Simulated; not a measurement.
# Tb4Se8Ge2, a composed functional: a self-consistent calculation at fixed positions

Program: an electronic-structure code (development build), plane waves with its own PAW datasets. The cell is a known structure type with other elements put in, then strained and with its atoms displaced. It was generated, and needn't be a real material.

## Input

Lengths are in Å, energies in eV and positions fractional. Keys for the starting density, mixing and convergence are left out.

```yaml
crystal:
  lattice:
    - [6.595256, -0.01195, 0.007993]
    - [-0.012106, 6.704351, 0.016802]
    - [-2.464927, 0.023497, 7.588148]
  atoms:
    - { symbol: Tb, position: [0.708792, 0.207895, 0.048238] }
    - { symbol: Tb, position: [0.252877, 0.715799, 0.959755] }
    - { symbol: Tb, position: [0.756256, 0.221987, 0.53928] }
    - { symbol: Tb, position: [0.262311, 0.731599, 0.45486] }
    - { symbol: Se, position: [0.10056, 0.302074, 0.355557] }
    - { symbol: Se, position: [0.916587, 0.806064, 0.613603] }
    - { symbol: Se, position: [0.126648, 0.30371, 0.942187] }
    - { symbol: Se, position: [0.941955, 0.77997, 0.103035] }
    - { symbol: Se, position: [0.529879, 0.452391, 0.261074] }
    - { symbol: Se, position: [0.484407, 0.999676, 0.714834] }
    - { symbol: Ge, position: [0.268924, 0.23734, 0.222583] }
    - { symbol: Ge, position: [0.767859, 0.735249, 0.815981] }
    - { symbol: Se, position: [0.472623, 0.981093, 0.254712] }
    - { symbol: Se, position: [0.497722, 0.492167, 0.752848] }
kpoints:
  mp_grid: { grid: [3, 3, 3], shift: [0.0, 0.5, 0.0] }
magnetization:
  spin_polarized: false
scf:
  occupations: { method: fermi_dirac }
  lower_state_search: "off"
hamiltonian:
  pseudopotentials: { kind: paw }
  xc: { exchange: pbe, correlation: pbe }
basis:
  ecutwfc: 420
```

## Result

- Free energy: -92107.4042 eV per cell, -6579.1003 eV per atom (its zero depends on the PAW datasets)
- Energy extrapolated to zero smearing: -92105.6897 eV per cell
- Valence electrons: 232
- k-points at the start of the run: 14
- Spin: not polarised

Electrons near each atom are the smooth valence density's integral over a sphere (radii in Å: Tb 1.40, Se 1.40, Ge 1.40). The spheres may overlap, only waves up to 11 Å⁻¹ are summed, and the values aren't ionic charges.

| Atom | Electrons |
|---|---|
| Tb 1 | 16.87 |
| Tb 2 | 16.95 |
| Tb 3 | 16.88 |
| Tb 4 | 16.91 |
| Se 5 | 15.93 |
| Se 6 | 15.28 |
| Se 7 | 15.26 |
| Se 8 | 15.25 |
| Se 9 | 15.39 |
| Se 10 | 15.13 |
| Ge 11 | 14.90 |
| Ge 12 | 13.44 |
| Se 13 | 15.40 |
| Se 14 | 15.15 |

Long-wave Fourier components of the smooth valence density, as its integral over the cell times exp(-iG·r), in electrons:

| h k l | d, Å | Re | Im |
|---|---|---|---|
| 0 0 1 | 7.591 | 8.29 | -8.33 |
| 0 1 0 | 6.704 | 0.45 | -2.45 |
| 1 0 0 | 6.275 | -14.8 | -8.44 |
| 1 0 -1 | 5.790 | 30.4 | -2.40 |
| 0 1 1 | 5.038 | -36.9 | 0.05 |
| 0 1 -1 | 5.013 | 24.1 | 0.35 |
| 1 -1 0 | 4.586 | -10.0 | 0.98 |
| 1 1 0 | 4.577 | 6.76 | 23.9 |
| 1 -1 -1 | 4.394 | 11.4 | -6.11 |
| 1 1 -1 | 4.370 | -5.55 | 3.58 |
| 1 0 1 | 4.238 | -19.2 | -4.48 |
| 1 0 -2 | 3.808 | 14.7 | 2.10 |
| 0 0 2 | 3.796 | -7.94 | -2.32 |
| 1 1 1 | 3.585 | -14.6 | 10.8 |

This state isn't known to be the ground state.
